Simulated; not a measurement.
# Pd2Mn2K2F4Zn, a composed functional: a self-consistent calculation at fixed positions

Program: an electronic-structure code (development build), plane waves with its own PAW datasets. The cell is a stack of two films. It was generated, and needn't be a real material.

## Input

Lengths are in Å, energies in eV and positions fractional. Keys for the starting density, mixing and convergence are left out.

```yaml
crystal:
  lattice:
    - [3.52765, 0.036918, -0.05435]
    - [0.036918, 3.576672, 0.053348]
    - [-0.210569, 0.206686, 14.363996]
  atoms:
    - { symbol: Pd, position: [0.508594, 0.424489, 0.124879] }
    - { symbol: Pd, position: [0.581689, 0.352458, 0.305008] }
    - { symbol: Mn, position: [0.06796, 0.905412, 0.047594] }
    - { symbol: Mn, position: [0.049495, 0.982134, 0.206116] }
    - { symbol: K, position: [0.308448, 0.601855, 0.860567] }
    - { symbol: K, position: [0.282287, 0.601743, 0.503419] }
    - { symbol: F, position: [0.800869, 0.58718, 0.690293] }
    - { symbol: F, position: [0.351531, 0.056336, 0.676209] }
    - { symbol: Zn, position: [0.817395, 0.07597, 0.680894] }
    - { symbol: F, position: [0.831741, 0.083835, 0.490411] }
    - { symbol: F, position: [0.780307, 0.084553, 0.851435] }
kpoints:
  mp_grid: { grid: [5, 5, 2], shift: [0.5, 0.0, 0.5] }
magnetization:
  spin_polarized: false
scf:
  occupations: { method: fermi_dirac }
  lower_state_search: "off"
hamiltonian:
  pseudopotentials: { kind: paw }
  xc: { exchange: rpbe, correlation: pbe }
basis:
  ecutwfc: 420
```

## Result

- Free energy: -31416.7559 eV per cell, -2856.0687 eV per atom (its zero depends on the PAW datasets)
- Energy extrapolated to zero smearing: -31416.5504 eV per cell
- Valence electrons: 124
- k-points at the start of the run: 25
- Spin: not polarised

Electrons near each atom are the smooth valence density's integral over a sphere (radii in Å: Pd 1.40, Mn 1.40, K 1.40, F 0.96, Zn 1.40). The spheres may overlap, only waves up to 11 Å⁻¹ are summed, and the values aren't ionic charges.

| Atom | Electrons |
|---|---|
| Pd 1 | 17.29 |
| Pd 2 | 17.10 |
| Mn 3 | 14.19 |
| Mn 4 | 14.29 |
| K 5 | 7.93 |
| K 6 | 7.94 |
| F 7 | 6.86 |
| F 8 | 6.91 |
| Zn 9 | 13.29 |
| F 10 | 6.71 |
| F 11 | 6.71 |

Long-wave Fourier components of the smooth valence density, as its integral over the cell times exp(-iG·r), in electrons:

| h k l | d, Å | Re | Im |
|---|---|---|---|
| 0 0 1 | 14.354 | 8.06 | -12.2 |
| 0 0 2 | 7.177 | -18.0 | -24.8 |
| 0 0 3 | 4.785 | -2.81 | -6.14 |
| 0 0 4 | 3.589 | -2.92 | 2.57 |
| 0 1 0 | 3.575 | 10.8 | -11.1 |
| 1 0 0 | 3.526 | -0.47 | 8.08 |
| 0 1 1 | 3.493 | -6.65 | 16.7 |
| 1 0 -1 | 3.449 | 11.0 | -17.3 |
| 0 1 -1 | 3.445 | 10.4 | -2.41 |
| 1 0 1 | 3.400 | -2.62 | -2.53 |
| 0 1 2 | 3.239 | 1.48 | 3.70 |
| 1 0 -2 | 3.204 | 10.4 | -5.61 |
| 0 1 -2 | 3.163 | -2.97 | 23.5 |
| 1 0 2 | 3.127 | 4.88 | -19.8 |

This state isn't known to be the ground state.
